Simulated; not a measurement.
# Fe2F2P2, PBE: a self-consistent calculation at fixed positions

Program: an electronic-structure code (development build), plane waves with its own PAW datasets. The cell is a known structure type with other elements put in, then strained and with its atoms displaced. It was generated, and needn't be a real material.

## Input

Lengths are in Å, energies in eV and positions fractional. Keys for the starting density, mixing and convergence are left out.

```yaml
crystal:
  lattice:
    - [3.636747, 0.02814, 0.012192]
    - [0.02814, 3.623708, 0.001144]
    - [0.019895, 0.001867, 5.947299]
  atoms:
    - { symbol: Fe, position: [0.993013, 0.009978, 0.990104] }
    - { symbol: Fe, position: [0.510211, 0.498784, 0.004175] }
    - { symbol: F, position: [0.498691, 0.011244, 0.77091] }
    - { symbol: F, position: [0.045799, 0.498755, 0.235954] }
    - { symbol: P, position: [0.504538, 0.985409, 0.241136] }
    - { symbol: P, position: [0.996121, 0.513494, 0.756383] }
kpoints:
  mp_grid: { grid: [5, 5, 3], shift: [0.5, 0.5, 0.0] }
magnetization:
  spin_polarized: false
scf:
  occupations: { method: fermi_dirac }
  lower_state_search: "off"
hamiltonian:
  pseudopotentials: { kind: paw }
  xc: pbe
basis:
  ecutwfc: 420
```

## Result

- Free energy: -12085.1472 eV per cell, -2014.1912 eV per atom (its zero depends on the PAW datasets)
- Energy extrapolated to zero smearing: -12085.0224 eV per cell
- Valence electrons: 56
- k-points at the start of the run: 38
- Spin: not polarised

Electrons near each atom are the smooth valence density's integral over a sphere (radii in Å: Fe 1.40, F 0.96, P 1.39). The spheres may overlap, only waves up to 11 Å⁻¹ are summed, and the values aren't ionic charges.

| Atom | Electrons |
|---|---|
| Fe 1 | 16.20 |
| Fe 2 | 16.22 |
| F 3 | 6.65 |
| F 4 | 6.65 |
| P 5 | 4.58 |
| P 6 | 4.61 |

Long-wave Fourier components of the smooth valence density, as its integral over the cell times exp(-iG·r), in electrons:

| h k l | d, Å | Re | Im |
|---|---|---|---|
| 0 0 1 | 5.947 | 30.7 | 0.49 |
| 1 0 0 | 3.636 | -0.21 | -0.19 |
| 0 1 0 | 3.623 | -0.05 | -0.91 |
| 1 0 1 | 3.112 | -1.78 | -4.76 |
| 0 1 1 | 3.095 | 0.61 | 7.40 |
| 0 1 -1 | 3.094 | -0.18 | -9.06 |
| 1 0 -1 | 3.093 | 1.21 | 7.11 |
| 0 0 2 | 2.974 | 8.90 | 1.21 |
| 1 1 0 | 2.587 | 8.68 | 0.88 |
| 1 -1 0 | 2.547 | 8.62 | 1.41 |
| 1 1 1 | 2.377 | 19.3 | -0.39 |
| 1 1 -1 | 2.368 | 17.5 | -0.81 |
| 1 -1 1 | 2.345 | 20.0 | 0.58 |
| 1 -1 -1 | 2.338 | 16.3 | 0.22 |

This state isn't known to be the ground state.
